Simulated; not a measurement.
# NiMn, r2SCAN: a self-consistent calculation at fixed positions

Program: an electronic-structure code (development build), plane waves with its own PAW datasets. The cell is strained, with displaced atoms. It was generated, and needn't be a real material.

## Input

Lengths are in Å, energies in eV and positions fractional. Keys for the starting density, mixing and convergence are left out.

```yaml
crystal:
  lattice:
    - [2.670703, 0.033044, -0.01238]
    - [0.033044, 2.629048, -0.015085]
    - [-0.016554, -0.020171, 3.402258]
  atoms:
    - { symbol: Ni, position: [0.513608, 0.499232, 0.497594] }
    - { symbol: Mn, position: [0.0377, 0.971787, 0.974602] }
kpoints:
  mp_grid: { grid: [7, 7, 5], shift: [0.0, 0.5, 0.0] }
magnetization:
  spin_polarized: false
scf:
  occupations: { method: gaussian, width: 0.0406 }
  lower_state_search: "off"
hamiltonian:
  pseudopotentials: { kind: paw }
  xc: r2scan
basis:
  ecutwfc: 500
```

## Result

- Free energy: -9748.0326 eV per cell, -4874.0163 eV per atom (its zero depends on the PAW datasets)
- Energy extrapolated to zero smearing: -9748.0299 eV per cell
- Valence electrons: 33
- k-points at the start of the run: 123
- Spin: not polarised

Electrons near each atom are the smooth valence density's integral over a sphere (radii in Å: Ni 1.38, Mn 1.40). The spheres may overlap, only waves up to 11 Å⁻¹ are summed, and the values aren't ionic charges.

| Atom | Electrons |
|---|---|
| Ni 1 | 17.90 |
| Mn 2 | 14.69 |

Long-wave Fourier components of the smooth valence density, as the integral over the cell of the density times exp(-iG·r), in electrons:

| h k l | d, Å | Re | Im |
|---|---|---|---|
| 0 0 1 | 3.402 | -3.37 | 1.57 |
| 1 0 0 | 2.670 | -3.44 | -1.17 |
| 0 1 0 | 2.628 | -3.37 | 1.62 |
| 1 0 -1 | 2.110 | 18.1 | -4.12 |
| 0 1 -1 | 2.091 | 18.6 | 0.02 |
| 1 0 1 | 2.091 | 18.5 | -1.36 |
| 0 1 1 | 2.068 | 18.0 | 2.75 |
| 1 1 0 | 1.897 | 16.9 | -1.22 |
| 1 -1 0 | 1.850 | 15.9 | -3.62 |
| 0 0 2 | 1.701 | 14.9 | 2.21 |
| 1 1 -1 | 1.667 | -2.90 | -0.46 |
| 1 1 1 | 1.646 | -2.80 | 1.16 |
| 1 -1 1 | 1.627 | -2.92 | -0.82 |
| 1 -1 -1 | 1.624 | -3.64 | -2.24 |

This state isn't known to be the ground state. Spin polarisation was switched off, and a magnetic state may lie much lower.
